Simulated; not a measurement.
# OAl, a composed functional: a self-consistent calculation at fixed positions

Program: an electronic-structure code (development build), plane waves with its own PAW datasets. The cell is a known structure type with other elements put in, at an estimated volume. It was generated, and needn't be a real material.

## Input

Lengths are in Å, energies in eV and positions fractional. Keys for the starting density, mixing and convergence are left out.

```yaml
crystal:
  lattice:
    - [2.786378, 0.0, 0.0]
    - [0.0, 2.786378, 0.0]
    - [0.0, 0.0, 2.786378]
  atoms:
    - { symbol: O, position: [0.5, 0.5, 0.5] }
    - { symbol: Al, position: [0.0, 0.0, 0.0] }
kpoints:
  mp_grid: { grid: [6, 6, 6], shift: [0.0, 0.0, 0.0] }
magnetization:
  spin_polarized: false
scf:
  occupations: { method: fermi_dirac }
  lower_state_search: "off"
hamiltonian:
  pseudopotentials: { kind: paw }
  xc: { exchange: pbe, correlation: none }
basis:
  ecutwfc: 420
```

## Result

- Free energy: -1082.3072 eV per cell, -541.1536 eV per atom (its zero depends on the PAW datasets)
- Energy extrapolated to zero smearing: -1082.2872 eV per cell
- Valence electrons: 9
- k-points at the start of the run: 20
- Spin: not polarised

Electrons near each atom are the smooth valence density's integral over a sphere (radii in Å: O 0.95, Al 1.40). The spheres may overlap, only waves up to 11 Å⁻¹ are summed, and the values aren't ionic charges.

| Atom | Electrons |
|---|---|
| O 1 | 5.57 |
| Al 2 | 2.00 |

Long-wave Fourier components of the smooth valence density, as its integral over the cell times exp(-iG·r), in electrons:

| h k l | d, Å | Re | Im |
|---|---|---|---|
| 0 0 1 | 2.786 | -3.93 | 0.00 |
| 0 1 0 | 2.786 | -3.93 | 0.00 |
| 1 0 0 | 2.786 | -3.93 | 0.00 |
| 0 1 1 | 1.970 | 2.82 | 0.00 |
| 0 1 -1 | 1.970 | 2.82 | 0.00 |
| 1 0 1 | 1.970 | 2.82 | 0.00 |
| 1 0 -1 | 1.970 | 2.82 | 0.00 |
| 1 1 0 | 1.970 | 2.82 | 0.00 |
| 1 -1 0 | 1.970 | 2.82 | 0.00 |
| 1 1 1 | 1.609 | -2.16 | 0.00 |
| 1 1 -1 | 1.609 | -2.16 | 0.00 |
| 1 -1 1 | 1.609 | -2.16 | 0.00 |
| 1 -1 -1 | 1.609 | -2.16 | 0.00 |
| 0 0 2 | 1.393 | 1.37 | 0.00 |

This state isn't known to be the ground state.
